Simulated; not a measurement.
# BaBe2Li2Ge2, a composed functional: a self-consistent calculation at fixed positions

Program: an electronic-structure code (development build), plane waves with its own PAW datasets. The cell is a known structure type with other elements put in, at an estimated volume. It was generated, and needn't be a real material.

## Input

Lengths are in Å, energies in eV and positions fractional. Keys for the starting density, mixing and convergence are left out.

```yaml
crystal:
  lattice:
    - [4.388355, 0.0, 0.0]
    - [-2.194177, 3.800428, 0.0]
    - [0.0, -2.533615, 8.299801]
  atoms:
    - { symbol: Ba, position: [0.0, 0.0, 0.0] }
    - { symbol: Be, position: [0.86435, 0.7287, 0.59305] }
    - { symbol: Be, position: [0.13565, 0.2713, 0.40695] }
    - { symbol: Li, position: [0.4296, 0.8592, 0.2888] }
    - { symbol: Li, position: [0.5704, 0.1408, 0.7112] }
    - { symbol: Ge, position: [0.75706, 0.51412, 0.27118] }
    - { symbol: Ge, position: [0.24294, 0.48588, 0.72882] }
kpoints:
  mp_grid: { grid: [5, 5, 2], shift: [0.0, 0.5, 0.0] }
magnetization:
  spin_polarized: false
scf:
  occupations: { method: fermi_dirac }
  lower_state_search: "off"
hamiltonian:
  pseudopotentials: { kind: paw }
  xc: { exchange: r2scan, correlation: pbesol }
basis:
  ecutwfc: 500
```

## Result

- Free energy: -15190.9133 eV per cell, -2170.1305 eV per atom (its zero depends on the PAW datasets)
- Energy extrapolated to zero smearing: -15190.9029 eV per cell
- Valence electrons: 48
- k-points at the start of the run: 18
- Spin: not polarised

Electrons near each atom are the smooth valence density's integral over a sphere (radii in Å: Ba 1.40, Be 1.31, Li 1.40, Ge 1.40). The spheres may overlap, only waves up to 11 Å⁻¹ are summed, and the values aren't ionic charges.

| Atom | Electrons |
|---|---|
| Ba 1 | 7.38 |
| Be 2 | 1.32 |
| Be 3 | 1.32 |
| Li 4 | 2.90 |
| Li 5 | 2.90 |
| Ge 6 | 12.99 |
| Ge 7 | 12.99 |

Long-wave Fourier components of the smooth valence density, as its integral over the cell times exp(-iG·r), in electrons:

| h k l | d, Å | Re | Im |
|---|---|---|---|
| 0 0 1 | 8.300 | 0.76 | 0.00 |
| 0 0 2 | 4.150 | -20.0 | 0.00 |
| 1 0 0 | 3.757 | 3.21 | 0.00 |
| 0 1 -1 | 3.757 | 3.21 | 0.00 |
| 1 -1 0 | 3.757 | 3.21 | 0.00 |
| 0 1 0 | 3.635 | -14.5 | 0.00 |
| 1 0 -1 | 3.635 | -14.5 | 0.00 |
| 1 -1 1 | 3.635 | -14.5 | 0.00 |
| 1 0 1 | 3.244 | 22.1 | 0.00 |
| 0 1 -2 | 3.244 | 22.1 | 0.00 |
| 1 -1 -1 | 3.244 | 22.1 | 0.00 |
| 0 1 1 | 3.021 | 9.42 | 0.00 |
| 1 0 -2 | 3.021 | 9.42 | 0.00 |
| 1 -1 2 | 3.021 | 9.42 | 0.00 |

This state isn't known to be the ground state.
